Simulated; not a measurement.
# Cm2O4, a composed functional: a self-consistent calculation at fixed positions

Program: an electronic-structure code (development build), plane waves with its own PAW datasets. The cell is disordered. It was generated, and needn't be a real material.

## Input

Lengths are in Å, energies in eV and positions fractional. Keys for the starting density, mixing and convergence are left out.

```yaml
crystal:
  lattice:
    - [4.774563, 0.134747, -1.034972]
    - [-0.297429, 4.283349, 0.012995]
    - [-0.271454, 0.536707, 4.057622]
  atoms:
    - { symbol: Cm, position: [0.466647, 0.334859, 0.376163] }
    - { symbol: Cm, position: [0.044596, 0.882021, 0.940406] }
    - { symbol: O, position: [0.753399, 0.32309, 0.97098] }
    - { symbol: O, position: [0.958301, 0.452694, 0.36021] }
    - { symbol: O, position: [0.196588, 0.412966, 0.77436] }
    - { symbol: O, position: [0.536035, 0.8737, 0.899001] }
kpoints:
  mp_grid: { grid: [4, 4, 5], shift: [0.0, 0.5, 0.0] }
magnetization:
  spin_polarized: false
scf:
  occupations: { method: fermi_dirac }
  lower_state_search: standard
hamiltonian:
  pseudopotentials: { kind: paw }
  xc: { exchange: r2scan, correlation: pbe }
basis:
  ecutwfc: 500
```

## Result

- Free energy: -34657.9813 eV per cell, -5776.3302 eV per atom (its zero depends on the PAW datasets)
- Energy extrapolated to zero smearing: -34657.8096 eV per cell
- Valence electrons: 60
- k-points at the start of the run: 40
- Spin: not polarised

Electrons near each atom are the smooth valence density's integral over a sphere (radii in Å: Cm 1.40, O 0.95). The spheres may overlap, only waves up to 11 Å⁻¹ are summed, and the values aren't ionic charges.

| Atom | Electrons |
|---|---|
| Cm 1 | 15.42 |
| Cm 2 | 15.45 |
| O 3 | 5.60 |
| O 4 | 5.55 |
| O 5 | 5.67 |
| O 6 | 5.56 |

Long-wave Fourier components of the smooth valence density, as the integral over the cell of the density times exp(-iG·r), in electrons:

| h k l | d, Å | Re | Im |
|---|---|---|---|
| 1 0 0 | 4.705 | 1.42 | -3.65 |
| 0 1 0 | 4.253 | -5.24 | -7.61 |
| 0 0 1 | 3.914 | 9.65 | 1.24 |
| 1 0 -1 | 3.506 | 7.63 | -3.67 |
| 1 -1 0 | 3.161 | 1.96 | -9.39 |
| 1 1 0 | 3.149 | 4.97 | 9.96 |
| 0 1 1 | 3.091 | 4.92 | 18.6 |
| 1 -1 -1 | 2.882 | 5.09 | -0.14 |
| 0 1 -1 | 2.707 | 18.8 | 3.61 |
| 1 0 1 | 2.677 | 11.2 | 7.29 |
| 1 1 -1 | 2.557 | 5.58 | -2.94 |
| 1 1 1 | 2.362 | 8.16 | -4.41 |
| 2 0 0 | 2.353 | 12.5 | -2.78 |
| 2 0 -1 | 2.307 | -10.1 | -2.00 |

This state isn't known to be the ground state. Spin polarisation was switched off, and a magnetic state may lie much lower.
